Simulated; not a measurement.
# ZrZn, a composed functional: a self-consistent calculation at fixed positions

Program: an electronic-structure code (development build), plane waves with its own PAW datasets. The cell is a known structure type with other elements put in, at an estimated volume. It was generated, and needn't be a real material.

## Input

Lengths are in Å, energies in eV and positions fractional. Keys for the starting density, mixing and convergence are left out.

```yaml
crystal:
  lattice:
    - [3.257784, 0.0, 0.0]
    - [0.0, 3.257784, 0.0]
    - [0.0, 0.0, 3.257784]
  atoms:
    - { symbol: Zr, position: [0.0, 0.0, 0.0] }
    - { symbol: Zn, position: [0.5, 0.5, 0.5] }
kpoints:
  mp_grid: { grid: [6, 6, 6], shift: [0.5, 0.5, 0.5] }
magnetization:
  spin_polarized: false
scf:
  occupations: { method: fermi_dirac }
  lower_state_search: "off"
hamiltonian:
  pseudopotentials: { kind: paw }
  xc: { exchange: r2scan, correlation: pbe }
basis:
  ecutwfc: 500
```

## Result

- Free energy: -7520.1253 eV per cell, -3760.0626 eV per atom (its zero depends on the PAW datasets)
- Energy extrapolated to zero smearing: -7520.1187 eV per cell
- Valence electrons: 24
- k-points at the start of the run: 10
- Spin: not polarised

Electrons near each atom are the smooth valence density's integral over a sphere (radii in Å: Zr 1.40, Zn 1.40). The spheres may overlap, only waves up to 11 Å⁻¹ are summed, and the values aren't ionic charges.

| Atom | Electrons |
|---|---|
| Zr 1 | 10.09 |
| Zn 2 | 11.55 |

Long-wave Fourier components of the smooth valence density, as its integral over the cell times exp(-iG·r), in electrons:

| h k l | d, Å | Re | Im |
|---|---|---|---|
| 0 0 1 | 3.258 | -2.41 | 0.00 |
| 0 1 0 | 3.258 | -2.41 | 0.00 |
| 1 0 0 | 3.258 | -2.41 | 0.00 |
| 0 1 1 | 2.304 | 11.1 | 0.00 |
| 0 1 -1 | 2.304 | 11.1 | 0.00 |
| 1 0 1 | 2.304 | 11.1 | 0.00 |
| 1 0 -1 | 2.304 | 11.1 | 0.00 |
| 1 1 0 | 2.304 | 11.1 | 0.00 |
| 1 -1 0 | 2.304 | 11.1 | 0.00 |
| 1 1 1 | 1.881 | -3.18 | 0.00 |
| 1 1 -1 | 1.881 | -3.18 | 0.00 |
| 1 -1 1 | 1.881 | -3.18 | 0.00 |
| 1 -1 -1 | 1.881 | -3.18 | 0.00 |
| 0 0 2 | 1.629 | 7.30 | 0.00 |

This state isn't known to be the ground state.
